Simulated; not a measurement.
# Li4Ge4Ir2, r2SCAN with spin-orbit coupling: a self-consistent calculation at fixed positions

Program: an electronic-structure code (development build), plane waves with its own PAW datasets. The cell is a known structure type with other elements put in, at an estimated volume. It was generated, and needn't be a real material.

## Input

Lengths are in Å, energies in eV and positions fractional. Keys for the starting density, mixing and convergence are left out.

```yaml
crystal:
  lattice:
    - [0.0, 3.877984, 0.0]
    - [4.710357, -1.938992, 0.0]
    - [-0.555355, 1.938992, -8.28289]
  atoms:
    - { symbol: Li, position: [0.189, 0.26226, 0.88426] }
    - { symbol: Li, position: [0.811, 0.73774, 0.11574] }
    - { symbol: Ge, position: [0.35428, 0.26256, 0.554] }
    - { symbol: Ge, position: [0.64572, 0.73744, 0.446] }
    - { symbol: Ge, position: [0.4773, 0.8403, 0.8857] }
    - { symbol: Ge, position: [0.5227, 0.1597, 0.1143] }
    - { symbol: Ir, position: [0.27258, 0.88199, 0.33683] }
    - { symbol: Ir, position: [0.72742, 0.11801, 0.66317] }
    - { symbol: Li, position: [0.00833, 0.68697, 0.67031] }
    - { symbol: Li, position: [0.99167, 0.31303, 0.32969] }
kpoints:
  mp_grid: { grid: [5, 4, 2], shift: [0.5, 0.0, 0.5] }
magnetization:
  noncollinear: true
  spin_orbit: true
scf:
  occupations: { method: fermi_dirac }
hamiltonian:
  pseudopotentials: { kind: paw_fr }
  xc: r2scan
basis:
  ecutwfc: 500
```

## Result

- Free energy: -41871.0268 eV per cell, -4187.1027 eV per atom (its zero depends on the PAW datasets)
- Energy extrapolated to zero smearing: -41870.9745 eV per cell
- Valence electrons: 102
- k-points at the start of the run: 20
- Spin: spinor wavefunctions, with every site's spin moment under 0.01 μB

Electrons near each atom are the smooth valence density's integral over a sphere (radii in Å: Li 1.40, Ge 1.40, Ir 1.40). The spheres may overlap, only waves up to 11 Å⁻¹ are summed, and the values aren't ionic charges.

| Atom | Electrons |
|---|---|
| Li 1 | 2.86 |
| Li 2 | 2.86 |
| Ge 3 | 13.74 |
| Ge 4 | 13.74 |
| Ge 5 | 13.20 |
| Ge 6 | 13.20 |
| Ir 7 | 16.44 |
| Ir 8 | 16.44 |
| Li 9 | 2.97 |
| Li 10 | 2.97 |

Long-wave Fourier components of the smooth valence density, as its integral over the cell times exp(-iG·r), in electrons:

| h k l | d, Å | Re | Im |
|---|---|---|---|
| 0 0 1 | 8.283 | -19.9 | 0.00 |
| 0 1 0 | 4.700 | 28.7 | 0.00 |
| 0 1 -1 | 4.210 | -7.58 | 0.00 |
| 0 0 2 | 4.141 | 6.87 | 0.00 |
| 0 1 1 | 3.975 | 10.5 | 0.00 |
| 1 0 0 | 3.522 | -31.3 | 0.00 |
| 1 -1 1 | 3.522 | -31.3 | 0.00 |
| 1 0 1 | 3.485 | -11.9 | 0.00 |
| 1 -1 0 | 3.485 | -11.9 | 0.00 |
| 0 1 -2 | 3.216 | 29.1 | 0.00 |
| 1 0 -1 | 3.042 | 5.07 | 0.00 |
| 1 -1 2 | 3.042 | 5.07 | 0.00 |
| 0 1 2 | 3.009 | -39.6 | 0.00 |
| 1 0 2 | 2.972 | 1.58 | 0.00 |

This state isn't known to be the ground state.
